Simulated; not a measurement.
# ErIRh3, PBE +U: a self-consistent calculation at fixed positions

Program: an electronic-structure code (development build), plane waves with its own PAW datasets. The cell is a known structure type with other elements put in, at an estimated volume. It was generated, and needn't be a real material.

## Input

Lengths are in Å, energies in eV and positions fractional. Keys for the starting density, mixing and convergence are left out.

```yaml
crystal:
  lattice:
    - [4.83894692, 0.0, 0.0]
    - [0.0, 4.83894692, 0.0]
    - [0.0, 0.0, 4.83894692]
  atoms:
    - { symbol: Er, position: [0.0, 0.0, 0.0], spin: 3.0 }
    - { symbol: I, position: [0.5, 0.5, 0.5] }
    - { symbol: Rh, position: [0.0, 0.5, 0.5], spin: 1.0 }
    - { symbol: Rh, position: [0.5, 0.0, 0.5], spin: 1.0 }
    - { symbol: Rh, position: [0.5, 0.5, 0.0], spin: 1.0 }
kpoints:
  mp_grid: { grid: [4, 4, 4], shift: [0.0, 0.0, 0.0] }
magnetization:
  spin_polarized: true
scf:
  occupations: { method: methfessel_paxton, width: 0.0135 }
hamiltonian:
  pseudopotentials: { kind: paw }
  xc: pbe
  hubbard:
    projectors: atomic
    sites:
      - { species: Er, l: f, u_eff: 3.96 }
      - { species: Rh, l: d, u_eff: 3.81 }
basis:
  ecutwfc: 420
```

## Result

- Free energy: -38801.7306 eV per cell, -7760.3461 eV per atom (its zero depends on the PAW datasets)
- Energy extrapolated to zero smearing: -38801.7305 eV per cell
- Valence electrons: 90
- k-points at the start of the run: 36 (the crystal's symmetry wasn't imposed)
- Spin: collinear
- Total spin moment of the cell: about 2.4 μB

Electrons near each atom are the smooth valence density's integral over a sphere (radii in Å: Er 1.40, I 1.40, Rh 1.40). The spheres may overlap, only waves up to 11 Å⁻¹ are summed, and the values aren't ionic charges. The spin moments are the program's own, from other spheres that don't overlap.

| Atom | Electrons | Spin moment, μB |
|---|---|---|
| Er 1 | 19.65 | 2.51 |
| I 2 | 15.76 | 0.00 |
| Rh 3 | 16.44 | -0.04 |
| Rh 4 | 16.44 | -0.05 |
| Rh 5 | 16.44 | -0.05 |

Long-wave Fourier components of the smooth valence density, as its integral over the cell times exp(-iG·r), in electrons:

| h k l | d, Å | Re | Im |
|---|---|---|---|
| 0 0 1 | 4.839 | -9.53 | 0.00 |
| 0 1 0 | 4.839 | -9.53 | 0.00 |
| 1 0 0 | 4.839 | -9.54 | 0.00 |
| 0 1 1 | 3.422 | 14.6 | 0.00 |
| 0 1 -1 | 3.422 | 14.6 | 0.00 |
| 1 0 1 | 3.422 | 14.6 | 0.00 |
| 1 0 -1 | 3.422 | 14.6 | 0.00 |
| 1 1 0 | 3.422 | 14.6 | 0.00 |
| 1 -1 0 | 3.422 | 14.6 | 0.00 |
| 1 1 1 | 2.794 | 34.8 | 0.00 |
| 1 1 -1 | 2.794 | 34.8 | 0.00 |
| 1 -1 1 | 2.794 | 34.8 | 0.00 |
| 1 -1 -1 | 2.794 | 34.8 | 0.00 |
| 0 0 2 | 2.420 | 46.7 | 0.00 |

This state isn't known to be the ground state. An open f shell has many self-consistent states, and a run often ends in a higher one.
